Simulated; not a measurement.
# W3Al5, revPBE: a self-consistent calculation at fixed positions

Program: an electronic-structure code (development build), plane waves with its own PAW datasets. The cell is a crystal's, with a point defect. It was generated, and needn't be a real material.

## Input

Lengths are in Å, energies in eV and positions fractional. Keys for the starting density, mixing and convergence are left out.

```yaml
crystal:
  lattice:
    - [4.903182, 0.008991, -0.00706]
    - [-2.443805, 4.083751, 0.094686]
    - [-0.009834, 0.146621, 6.892945]
  atoms:
    - { symbol: W, position: [0.504364, 0.489079, 0.163862] }
    - { symbol: W, position: [0.988019, 0.484004, 0.831964] }
    - { symbol: W, position: [0.491779, 0.997704, 0.511085] }
    - { symbol: Al, position: [0.825724, 0.159841, 0.176598] }
    - { symbol: Al, position: [0.844172, 0.665184, 0.495958] }
    - { symbol: Al, position: [0.146728, 0.828931, 0.173207] }
    - { symbol: Al, position: [0.327152, 0.163826, 0.843384] }
    - { symbol: Al, position: [0.148007, 0.298371, 0.495629] }
kpoints:
  mp_grid: { grid: [4, 5, 3], shift: [0.5, 0.5, 0.0] }
magnetization:
  spin_polarized: false
scf:
  occupations: { method: fermi_dirac }
  lower_state_search: "off"
hamiltonian:
  pseudopotentials: { kind: paw }
  xc: revpbe
basis:
  ecutwfc: 420
```

## Result

- Free energy: -33876.7131 eV per cell, -4234.5891 eV per atom (its zero depends on the PAW datasets)
- Energy extrapolated to zero smearing: -33876.6012 eV per cell
- Valence electrons: 57
- k-points at the start of the run: 30
- Spin: not polarised

Electrons near each atom are the smooth valence density's integral over a sphere (radii in Å: W 1.40, Al 1.40). The spheres may overlap, only waves up to 11 Å⁻¹ are summed, and the values aren't ionic charges.

| Atom | Electrons |
|---|---|
| W 1 | 12.38 |
| W 2 | 12.24 |
| W 3 | 12.35 |
| Al 4 | 2.42 |
| Al 5 | 2.43 |
| Al 6 | 2.47 |
| Al 7 | 2.35 |
| Al 8 | 2.46 |

Long-wave Fourier components of the smooth valence density, as its integral over the cell times exp(-iG·r), in electrons:

| h k l | d, Å | Re | Im |
|---|---|---|---|
| 0 0 1 | 6.888 | -1.09 | -1.26 |
| 1 0 0 | 4.211 | -7.61 | -0.56 |
| 1 -1 0 | 4.197 | -9.11 | -2.45 |
| 0 1 0 | 4.085 | -8.74 | -2.69 |
| 1 0 1 | 3.625 | 8.14 | 13.7 |
| 1 -1 -1 | 3.624 | 8.20 | 14.2 |
| 0 1 1 | 3.583 | -15.1 | -1.06 |
| 1 0 -1 | 3.562 | 7.10 | -12.7 |
| 1 -1 1 | 3.545 | 7.50 | -14.8 |
| 0 1 -1 | 3.449 | -16.5 | -1.23 |
| 0 0 2 | 3.444 | 0.37 | -1.79 |
| 1 -1 -2 | 2.696 | -5.10 | 9.71 |
| 1 0 2 | 2.692 | -6.41 | 10.8 |
| 0 1 2 | 2.692 | 12.4 | -0.10 |

This state isn't known to be the ground state.
